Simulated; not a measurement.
# Ag2Te4Ga2, r2SCAN: a self-consistent calculation at fixed positions

Program: an electronic-structure code (development build), plane waves with its own PAW datasets. The cell is strained, with displaced atoms. It was generated, and needn't be a real material.

## Input

Lengths are in Å, energies in eV and positions fractional. Keys for the starting density, mixing and convergence are left out.

```yaml
crystal:
  lattice:
    - [0.183582, 6.436213, -0.071521]
    - [6.54466, 0.183582, -0.188446]
    - [3.543037, 3.377802, -6.057308]
  atoms:
    - { symbol: Ag, position: [0.998632, 0.012684, 0.00437] }
    - { symbol: Ag, position: [0.788612, 0.253043, 0.470455] }
    - { symbol: Te, position: [0.365999, 0.383063, 0.788558] }
    - { symbol: Te, position: [0.632178, 0.158236, 0.232354] }
    - { symbol: Te, position: [0.863423, 0.875409, 0.739314] }
    - { symbol: Te, position: [0.145118, 0.641138, 0.22836] }
    - { symbol: Ga, position: [0.494578, 0.533745, 0.029121] }
    - { symbol: Ga, position: [0.216645, 0.71475, 0.545888] }
kpoints:
  mp_grid: { grid: [3, 3, 3], shift: [0.5, 0.5, 0.0] }
magnetization:
  spin_polarized: false
scf:
  occupations: { method: fermi_dirac }
  lower_state_search: "off"
hamiltonian:
  pseudopotentials: { kind: paw }
  xc: r2scan
basis:
  ecutwfc: 500
```

## Result

- Free energy: -50769.0704 eV per cell, -6346.1338 eV per atom (its zero depends on the PAW datasets)
- Energy extrapolated to zero smearing: -50769.0686 eV per cell
- Valence electrons: 128
- k-points at the start of the run: 14
- Spin: not polarised

Electrons near each atom are the smooth valence density's integral over a sphere (radii in Å: Ag 1.40, Te 1.40, Ga 1.40). The spheres may overlap, only waves up to 11 Å⁻¹ are summed, and the values aren't ionic charges.

| Atom | Electrons |
|---|---|
| Ag 1 | 18.09 |
| Ag 2 | 18.12 |
| Te 3 | 14.13 |
| Te 4 | 14.16 |
| Te 5 | 14.27 |
| Te 6 | 14.25 |
| Ga 7 | 12.17 |
| Ga 8 | 11.82 |

Long-wave Fourier components of the smooth valence density, as the integral over the cell of the density times exp(-iG·r), in electrons:

| h k l | d, Å | Re | Im |
|---|---|---|---|
| 0 0 1 | 5.919 | 6.29 | -2.63 |
| 0 1 1 | 5.862 | -2.45 | 6.07 |
| 1 0 1 | 5.697 | 1.75 | -6.51 |
| 1 0 0 | 5.601 | 10.7 | 4.29 |
| 0 1 0 | 5.581 | 1.09 | -4.98 |
| 1 1 1 | 4.713 | -0.32 | -7.43 |
| 1 -1 0 | 4.458 | 0.09 | 8.11 |
| 1 1 2 | 3.793 | 44.7 | -50.2 |
| 1 -1 -1 | 3.606 | 48.1 | -39.8 |
| 1 1 0 | 3.589 | 50.7 | 40.1 |
| 1 -1 1 | 3.518 | 42.8 | 40.0 |
| 0 1 2 | 3.467 | 18.7 | -5.03 |
| 1 0 2 | 3.393 | 3.72 | 2.44 |
| 1 0 -1 | 3.333 | -6.97 | -8.88 |

This state isn't known to be the ground state.
